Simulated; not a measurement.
# Sb2Si2O10, r2SCAN: a self-consistent calculation at fixed positions

Program: an electronic-structure code (development build), plane waves with its own PAW datasets. The cell is a known structure type with other elements put in, at an estimated volume. It was generated, and needn't be a real material.

## Input

Lengths are in Å, energies in eV and positions fractional. Keys for the starting density, mixing and convergence are left out.

```yaml
crystal:
  lattice:
    - [3.345749, 3.95765, 0.0]
    - [3.345749, -3.95765, 0.0]
    - [3.032615, 0.0, -6.245411]
  atoms:
    - { symbol: Sb, position: [0.0, 0.0, 0.0] }
    - { symbol: Sb, position: [0.0, 0.0, 0.5] }
    - { symbol: Si, position: [0.3348, 0.6652, 0.75] }
    - { symbol: Si, position: [0.6652, 0.3348, 0.25] }
    - { symbol: O, position: [0.8635, 0.3133, 0.3746] }
    - { symbol: O, position: [0.6867, 0.1365, 0.1254] }
    - { symbol: O, position: [0.1365, 0.6867, 0.6254] }
    - { symbol: O, position: [0.3133, 0.8635, 0.8746] }
    - { symbol: O, position: [0.6288, 0.7408, 0.5988] }
    - { symbol: O, position: [0.2592, 0.3712, 0.9012] }
    - { symbol: O, position: [0.3712, 0.2592, 0.4012] }
    - { symbol: O, position: [0.7408, 0.6288, 0.0988] }
    - { symbol: O, position: [0.9105, 0.0895, 0.75] }
    - { symbol: O, position: [0.0895, 0.9105, 0.25] }
kpoints:
  mp_grid: { grid: [4, 4, 3], shift: [0.5, 0.5, 0.5] }
magnetization:
  spin_polarized: false
scf:
  occupations: { method: fermi_dirac }
  lower_state_search: "off"
hamiltonian:
  pseudopotentials: { kind: paw }
  xc: r2scan
basis:
  ecutwfc: 500
```

## Result

- Free energy: -19958.1716 eV per cell, -1425.5837 eV per atom (its zero depends on the PAW datasets)
- Energy extrapolated to zero smearing: -19958.0038 eV per cell
- Valence electrons: 98
- k-points at the start of the run: 16
- Spin: not polarised

Electrons near each atom are the smooth valence density's integral over a sphere (radii in Å: Sb 1.40, Si 1.40, O 0.95). The spheres may overlap, only waves up to 11 Å⁻¹ are summed, and the values aren't ionic charges.

| Atom | Electrons |
|---|---|
| Sb 1 | 14.27 |
| Sb 2 | 14.27 |
| Si 3 | 9.68 |
| Si 4 | 9.68 |
| O 5 | 5.95 |
| O 6 | 5.95 |
| O 7 | 5.95 |
| O 8 | 5.95 |
| O 9 | 5.96 |
| O 10 | 5.96 |
| O 11 | 5.96 |
| O 12 | 5.96 |
| O 13 | 5.86 |
| O 14 | 5.86 |

Long-wave Fourier components of the smooth valence density, as its integral over the cell times exp(-iG·r), in electrons:

| h k l | d, Å | Re | Im |
|---|---|---|---|
| 0 1 0 | 4.791 | 24.5 | 0.00 |
| 1 0 0 | 4.791 | 24.5 | 0.00 |
| 0 1 1 | 4.665 | -9.92 | 0.00 |
| 1 0 1 | 4.665 | 9.92 | 0.00 |
| 1 -1 0 | 3.958 | 19.5 | 0.00 |
| 1 -1 1 | 3.343 | -13.7 | 0.00 |
| 1 -1 -1 | 3.343 | 13.7 | 0.00 |
| 0 1 -1 | 3.289 | 11.9 | 0.00 |
| 1 0 -1 | 3.289 | -11.9 | 0.00 |
| 0 1 2 | 3.168 | 25.6 | 0.00 |
| 1 0 2 | 3.168 | 25.6 | 0.00 |
| 0 0 2 | 3.123 | 12.3 | 0.00 |
| 1 1 0 | 3.010 | 24.0 | 0.00 |
| 1 1 2 | 2.887 | 5.84 | 0.00 |

This state isn't known to be the ground state.
